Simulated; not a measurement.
# NdBaFe2Sr5, r2SCAN +U: a self-consistent calculation at fixed positions

Program: an electronic-structure code (development build), plane waves with its own PAW datasets. The cell is a known structure type with other elements put in, at an estimated volume. It was generated, and needn't be a real material.

## Input

Lengths are in Å, energies in eV and positions fractional. Keys for the starting density, mixing and convergence are left out.

```yaml
crystal:
  lattice:
    - [4.99167364, 0.0, 0.0]
    - [0.0, 4.98384209, 0.0]
    - [0.0, 0.0, 9.62723693]
  atoms:
    - { symbol: Nd, position: [0.0, 0.0, 0.5], spin: 3.0 }
    - { symbol: Ba, position: [0.0, 0.0, 0.0] }
    - { symbol: Fe, position: [0.5, 0.5, 0.25847], spin: -4.0 }
    - { symbol: Fe, position: [0.5, 0.5, 0.74153], spin: 4.0 }
    - { symbol: Sr, position: [0.5, 0.5, 0.0] }
    - { symbol: Sr, position: [0.5, 0.0, 0.3047] }
    - { symbol: Sr, position: [0.5, 0.0, 0.6953] }
    - { symbol: Sr, position: [0.0, 0.5, 0.305] }
    - { symbol: Sr, position: [0.0, 0.5, 0.695] }
kpoints:
  mp_grid: { grid: [4, 4, 2], shift: [0.5, 0.5, 0.0] }
magnetization:
  spin_polarized: true
scf:
  occupations: { method: fermi_dirac }
hamiltonian:
  pseudopotentials: { kind: paw }
  xc: r2scan
  hubbard:
    projectors: all-electron-ortho-atomic
    sites: [{ species: Nd, l: f, u_eff: 4.08 }]
basis:
  ecutwfc: 500
```

## Result

- Free energy: -40043.7976 eV per cell, -4449.3108 eV per atom (its zero depends on the PAW datasets)
- Energy extrapolated to zero smearing: -40043.6713 eV per cell
- Valence electrons: 106
- k-points at the start of the run: 16 (the crystal's symmetry wasn't imposed)
- Spin: collinear
- Total spin moment of the cell: about 5.1 μB

Electrons near each atom are the smooth valence density's integral over a sphere (radii in Å: Nd 1.40, Ba 1.40, Fe 1.40, Sr 1.40). The spheres may overlap, only waves up to 11 Å⁻¹ are summed, and the values aren't ionic charges. The spin moments are the program's own, from other spheres that don't overlap.

| Atom | Electrons | Spin moment, μB |
|---|---|---|
| Nd 1 | 12.01 | 4.22 |
| Ba 2 | 7.45 | -0.13 |
| Fe 3 | 15.84 | -2.02 |
| Fe 4 | 15.84 | 1.99 |
| Sr 5 | 8.35 | -0.02 |
| Sr 6 | 8.40 | 0.08 |
| Sr 7 | 8.40 | 0.01 |
| Sr 8 | 8.40 | 0.08 |
| Sr 9 | 8.40 | 0.01 |

Eigenvalues of the Hubbard occupation matrices (spin up; spin down):

- Nd 1 4f: 0.00 0.00 0.00 0.96 0.97 0.97 0.97; 0.00 0.00 0.00 0.00 0.00 0.00 0.00

Long-wave Fourier components of the smooth valence density, as its integral over the cell times exp(-iG·r), in electrons:

| h k l | d, Å | Re | Im |
|---|---|---|---|
| 0 0 1 | 9.627 | -8.89 | 0.00 |
| 1 0 0 | 4.992 | -18.7 | 0.00 |
| 0 1 0 | 4.984 | -18.7 | 0.00 |
| 0 0 2 | 4.814 | -26.3 | -0.02 |
| 1 0 1 | 4.431 | -9.03 | -0.01 |
| 1 0 -1 | 4.431 | -9.03 | 0.01 |
| 0 1 1 | 4.426 | -8.98 | -0.01 |
| 0 1 -1 | 4.426 | -8.98 | 0.01 |
| 1 1 0 | 3.527 | 21.1 | 0.00 |
| 1 -1 0 | 3.527 | 21.1 | 0.00 |
| 1 0 2 | 3.465 | 31.3 | 0.01 |
| 1 0 -2 | 3.465 | 31.3 | -0.01 |
| 0 1 2 | 3.462 | 31.2 | 0.01 |
| 0 1 -2 | 3.462 | 31.2 | -0.01 |

This state isn't known to be the ground state. An open f shell has many self-consistent states, and a run often ends in a higher one.
